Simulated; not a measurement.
# S4Ga2Cd, PBE: a self-consistent calculation at fixed positions

Program: an electronic-structure code (development build), plane waves with its own PAW datasets. The cell is disordered. It was generated, and needn't be a real material.

## Input

Lengths are in Å, energies in eV and positions fractional. Keys for the starting density, mixing and convergence are left out.

```yaml
crystal:
  lattice:
    - [6.501553, -0.768785, 1.492593]
    - [0.177222, 5.4498, 0.717086]
    - [0.436203, 0.738303, 4.855514]
  atoms:
    - { symbol: S, position: [0.752269, 0.25986, 0.726987] }
    - { symbol: S, position: [0.277338, 0.904577, 0.247915] }
    - { symbol: S, position: [0.043089, 0.299601, 0.189928] }
    - { symbol: S, position: [0.33584, 0.698621, 0.790027] }
    - { symbol: Ga, position: [0.709788, 0.904147, 0.297547] }
    - { symbol: Ga, position: [0.914925, 0.736092, 0.770513] }
    - { symbol: Cd, position: [0.479069, 0.390162, 0.295979] }
kpoints:
  mp_grid: { grid: [3, 4, 4], shift: [0.5, 0.5, 0.5] }
magnetization:
  spin_polarized: false
scf:
  occupations: { method: methfessel_paxton, width: 0.0324 }
  lower_state_search: "off"
hamiltonian:
  pseudopotentials: { kind: paw }
  xc: pbe
basis:
  ecutwfc: 420
```

## Result

- Free energy: -19426.2697 eV per cell, -2775.1814 eV per atom (its zero depends on the PAW datasets)
- Energy extrapolated to zero smearing: -19426.2696 eV per cell
- Valence electrons: 70
- k-points at the start of the run: 24
- Spin: not polarised

Electrons near each atom are the smooth valence density's integral over a sphere (radii in Å: S 1.32, Ga 1.40, Cd 1.40). The spheres may overlap, only waves up to 11 Å⁻¹ are summed, and the values aren't ionic charges.

| Atom | Electrons |
|---|---|
| S 1 | 5.01 |
| S 2 | 4.96 |
| S 3 | 4.95 |
| S 4 | 4.99 |
| Ga 5 | 11.61 |
| Ga 6 | 11.59 |
| Cd 7 | 18.46 |

Long-wave Fourier components of the smooth valence density, as the integral over the cell of the density times exp(-iG·r), in electrons:

| h k l | d, Å | Re | Im |
|---|---|---|---|
| 1 0 0 | 6.363 | -9.21 | 9.47 |
| 0 1 0 | 5.224 | -4.38 | 4.52 |
| 0 0 1 | 4.492 | -4.41 | -15.1 |
| 1 0 1 | 4.378 | 4.15 | 18.5 |
| 1 -1 0 | 4.360 | 12.3 | -4.19 |
| 0 1 1 | 4.085 | -14.9 | 1.76 |
| 1 1 0 | 3.777 | 3.42 | 18.7 |
| 1 1 1 | 3.745 | 2.17 | -6.67 |
| 1 0 -1 | 3.222 | 8.22 | -22.9 |
| 1 -1 -1 | 3.196 | -12.1 | 12.9 |
| 2 0 0 | 3.182 | 5.44 | 9.28 |
| 2 0 1 | 3.098 | -11.5 | -2.67 |
| 1 -1 1 | 3.066 | 4.36 | -12.5 |
| 0 1 -1 | 2.982 | 13.0 | 2.32 |

This state isn't known to be the ground state.
